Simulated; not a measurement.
# Hf2Si2Na2, LDA: a self-consistent calculation at fixed positions

Program: an electronic-structure code (development build), plane waves with its own PAW datasets. The cell is a known structure type with other elements put in, at an estimated volume. It was generated, and needn't be a real material.

## Input

Lengths are in Å, energies in eV and positions fractional. Keys for the starting density, mixing and convergence are left out.

```yaml
crystal:
  lattice:
    - [3.528084, 0.0, 0.0]
    - [0.0, 3.528084, 0.0]
    - [0.0, 0.0, 8.086407]
  atoms:
    - { symbol: Hf, position: [0.0, 0.5, 0.259] }
    - { symbol: Hf, position: [0.5, 0.0, 0.741] }
    - { symbol: Si, position: [0.0, 0.0, 0.0] }
    - { symbol: Si, position: [0.5, 0.5, 0.0] }
    - { symbol: Na, position: [0.0, 0.5, 0.615] }
    - { symbol: Na, position: [0.5, 0.0, 0.385] }
kpoints:
  mp_grid: { grid: [5, 5, 3], shift: [0.5, 0.5, 0.5] }
magnetization:
  spin_polarized: false
scf:
  occupations: { method: fermi_dirac, width: 0.0143 }
  lower_state_search: "off"
hamiltonian:
  pseudopotentials: { kind: paw }
  xc: lda
basis:
  ecutwfc: 420
```

## Result

- Free energy: -35100.5873 eV per cell, -5850.0979 eV per atom (its zero depends on the PAW datasets)
- Energy extrapolated to zero smearing: -35100.5848 eV per cell
- Valence electrons: 78
- k-points at the start of the run: 12
- Spin: not polarised

Electrons near each atom are the smooth valence density's integral over a sphere (radii in Å: Hf 1.40, Si 1.40, Na 1.40). The spheres may overlap, only waves up to 11 Å⁻¹ are summed, and the values aren't ionic charges.

| Atom | Electrons |
|---|---|
| Hf 1 | 24.17 |
| Hf 2 | 24.17 |
| Si 3 | 3.70 |
| Si 4 | 3.70 |
| Na 5 | 8.84 |
| Na 6 | 8.84 |

Long-wave Fourier components of the smooth valence density, as its integral over the cell times exp(-iG·r), in electrons:

| h k l | d, Å | Re | Im |
|---|---|---|---|
| 0 0 1 | 8.086 | -8.68 | 0.00 |
| 0 0 2 | 4.043 | -34.8 | 0.00 |
| 0 1 1 | 3.234 | 0.00 | 27.4 |
| 0 1 -1 | 3.234 | 0.00 | -27.4 |
| 1 0 1 | 3.234 | 0.00 | -27.4 |
| 1 0 -1 | 3.234 | 0.00 | 27.4 |
| 0 0 3 | 2.696 | 13.7 | 0.00 |
| 0 1 2 | 2.658 | 0.00 | 9.00 |
| 0 1 -2 | 2.658 | 0.00 | -9.00 |
| 1 0 2 | 2.658 | 0.00 | -9.00 |
| 1 0 -2 | 2.658 | 0.00 | 9.00 |
| 1 1 0 | 2.495 | -41.1 | 0.00 |
| 1 -1 0 | 2.495 | -41.1 | 0.00 |
| 1 1 1 | 2.384 | 11.2 | 0.00 |

This state isn't known to be the ground state.
